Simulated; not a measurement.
# Ho3Co3SiGa2, PBE: a self-consistent calculation at fixed positions

Program: an electronic-structure code (development build), plane waves with its own PAW datasets. The cell is a known structure type with other elements put in, then strained and with its atoms displaced. It was generated, and needn't be a real material.

## Input

Lengths are in Å, energies in eV and positions fractional. Keys for the starting density, mixing and convergence are left out.

```yaml
crystal:
  lattice:
    - [7.107508, -0.010444, -0.03983]
    - [-3.562799, 6.082084, 0.078059]
    - [-0.024354, 0.041052, 4.232056]
  atoms:
    - { symbol: Ho, position: [0.551394, 0.992684, 0.483893] }
    - { symbol: Ho, position: [0.452809, 0.440031, 0.489614] }
    - { symbol: Ho, position: [0.005011, 0.577146, 0.51559] }
    - { symbol: Co, position: [0.220294, 0.979636, 0.005863] }
    - { symbol: Co, position: [0.754279, 0.748415, 0.061229] }
    - { symbol: Co, position: [0.981829, 0.237674, 0.000653] }
    - { symbol: Si, position: [0.996601, 0.999228, 0.543928] }
    - { symbol: Ga, position: [0.31291, 0.665563, 0.01855] }
    - { symbol: Ga, position: [0.663085, 0.351504, 0.982551] }
kpoints:
  mp_grid: { grid: [3, 3, 4], shift: [0.0, 0.0, 0.0] }
magnetization:
  spin_polarized: false
scf:
  occupations: { method: fermi_dirac }
  lower_state_search: "off"
hamiltonian:
  pseudopotentials: { kind: paw }
  xc: pbe
basis:
  ecutwfc: 420
```

## Result

- Free energy: -57532.4720 eV per cell, -6392.4969 eV per atom (its zero depends on the PAW datasets)
- Energy extrapolated to zero smearing: -57531.3541 eV per cell
- Valence electrons: 144
- k-points at the start of the run: 19
- Spin: not polarised

Electrons near each atom are the smooth valence density's integral over a sphere (radii in Å: Ho 1.40, Co 1.39, Si 1.40, Ga 1.40). The spheres may overlap, only waves up to 11 Å⁻¹ are summed, and the values aren't ionic charges.

| Atom | Electrons |
|---|---|
| Ho 1 | 18.94 |
| Ho 2 | 18.95 |
| Ho 3 | 18.99 |
| Co 4 | 16.33 |
| Co 5 | 16.36 |
| Co 6 | 16.25 |
| Si 7 | 3.08 |
| Ga 8 | 12.14 |
| Ga 9 | 12.14 |

Long-wave Fourier components of the smooth valence density, as its integral over the cell times exp(-iG·r), in electrons:

| h k l | d, Å | Re | Im |
|---|---|---|---|
| 1 -1 0 | 6.142 | -7.92 | -4.94 |
| 1 0 0 | 6.128 | -5.43 | 1.20 |
| 0 1 0 | 6.076 | -8.42 | 5.43 |
| 0 0 1 | 4.231 | 12.6 | -6.65 |
| 2 -1 0 | 3.554 | -10.3 | 8.92 |
| 1 -2 0 | 3.523 | -12.6 | 1.75 |
| 1 -1 -1 | 3.517 | 11.7 | 5.93 |
| 1 1 0 | 3.515 | -1.33 | -4.79 |
| 0 1 1 | 3.504 | 20.2 | -2.74 |
| 1 0 -1 | 3.482 | 16.5 | -3.67 |
| 1 0 1 | 3.482 | 22.2 | 4.06 |
| 1 -1 1 | 3.453 | 16.4 | -4.65 |
| 0 1 -1 | 3.441 | 8.13 | 1.17 |
| 2 -2 0 | 3.071 | 11.6 | -6.40 |

This state isn't known to be the ground state.
